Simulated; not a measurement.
# Nd2Y2O8, r2SCAN: a self-consistent calculation at fixed positions

Program: an electronic-structure code (development build), plane waves with its own PAW datasets. The cell is a known structure type with other elements put in, at an estimated volume. It was generated, and needn't be a real material.

## Input

Lengths are in Å, energies in eV and positions fractional. Keys for the starting density, mixing and convergence are left out.

```yaml
crystal:
  lattice:
    - [0.0, 5.665804, 0.0]
    - [5.665804, 0.0, 0.0]
    - [2.832902, 2.832902, -6.109055]
  atoms:
    - { symbol: Nd, position: [0.875, 0.625, 0.75] }
    - { symbol: Nd, position: [0.125, 0.375, 0.25] }
    - { symbol: "Y", position: [0.375, 0.125, 0.75] }
    - { symbol: "Y", position: [0.625, 0.875, 0.25] }
    - { symbol: O, position: [0.70339, 0.37194, 0.57958] }
    - { symbol: O, position: [0.87194, 0.71703, 0.07958] }
    - { symbol: O, position: [0.21703, 0.04848, 0.57958] }
    - { symbol: O, position: [0.54848, 0.20339, 0.07958] }
    - { symbol: O, position: [0.29661, 0.62806, 0.42042] }
    - { symbol: O, position: [0.12806, 0.28297, 0.92042] }
    - { symbol: O, position: [0.78297, 0.95152, 0.42042] }
    - { symbol: O, position: [0.45152, 0.79661, 0.92042] }
kpoints:
  mp_grid: { grid: [4, 4, 3], shift: [0.0, 0.0, 0.5] }
magnetization:
  spin_polarized: false
scf:
  occupations: { method: fermi_dirac, width: 0.0295 }
  lower_state_search: standard
hamiltonian:
  pseudopotentials: { kind: paw }
  xc: r2scan
basis:
  ecutwfc: 500
```

## Result

- Free energy: -26960.4085 eV per cell, -2246.7007 eV per atom (its zero depends on the PAW datasets)
- Energy extrapolated to zero smearing: -26960.3683 eV per cell
- Valence electrons: 98
- k-points at the start of the run: 26
- Spin: not polarised

Electrons near each atom are the smooth valence density's integral over a sphere (radii in Å: Nd 1.40, Y 1.40, O 0.95). The spheres may overlap, only waves up to 11 Å⁻¹ are summed, and the values aren't ionic charges.

| Atom | Electrons |
|---|---|
| Nd 1 | 11.13 |
| Nd 2 | 11.13 |
| Y 3 | 9.94 |
| Y 4 | 9.94 |
| O 5 | 5.61 |
| O 6 | 5.61 |
| O 7 | 5.61 |
| O 8 | 5.61 |
| O 9 | 5.61 |
| O 10 | 5.61 |
| O 11 | 5.61 |
| O 12 | 5.61 |

Long-wave Fourier components of the smooth valence density, as its integral over the cell times exp(-iG·r), in electrons:

| h k l | d, Å | Re | Im |
|---|---|---|---|
| 0 1 0 | 5.140 | 1.00 | 0.00 |
| 0 1 1 | 5.140 | 1.00 | 0.00 |
| 1 0 0 | 5.140 | -1.00 | 0.00 |
| 1 0 1 | 5.140 | 1.00 | 0.00 |
| 1 1 0 | 3.350 | -26.9 | 0.00 |
| 1 1 2 | 3.350 | 26.9 | 0.00 |
| 1 -1 1 | 3.350 | 26.9 | 0.00 |
| 1 -1 -1 | 3.350 | -26.9 | 0.00 |
| 0 1 2 | 3.307 | -4.56 | 0.00 |
| 0 1 -1 | 3.307 | -4.56 | 0.00 |
| 1 0 2 | 3.307 | 4.56 | 0.00 |
| 1 0 -1 | 3.307 | -4.56 | 0.00 |
| 0 0 2 | 3.054 | -4.21 | 0.00 |
| 0 2 1 | 2.833 | -3.09 | 0.00 |

This state isn't known to be the ground state.
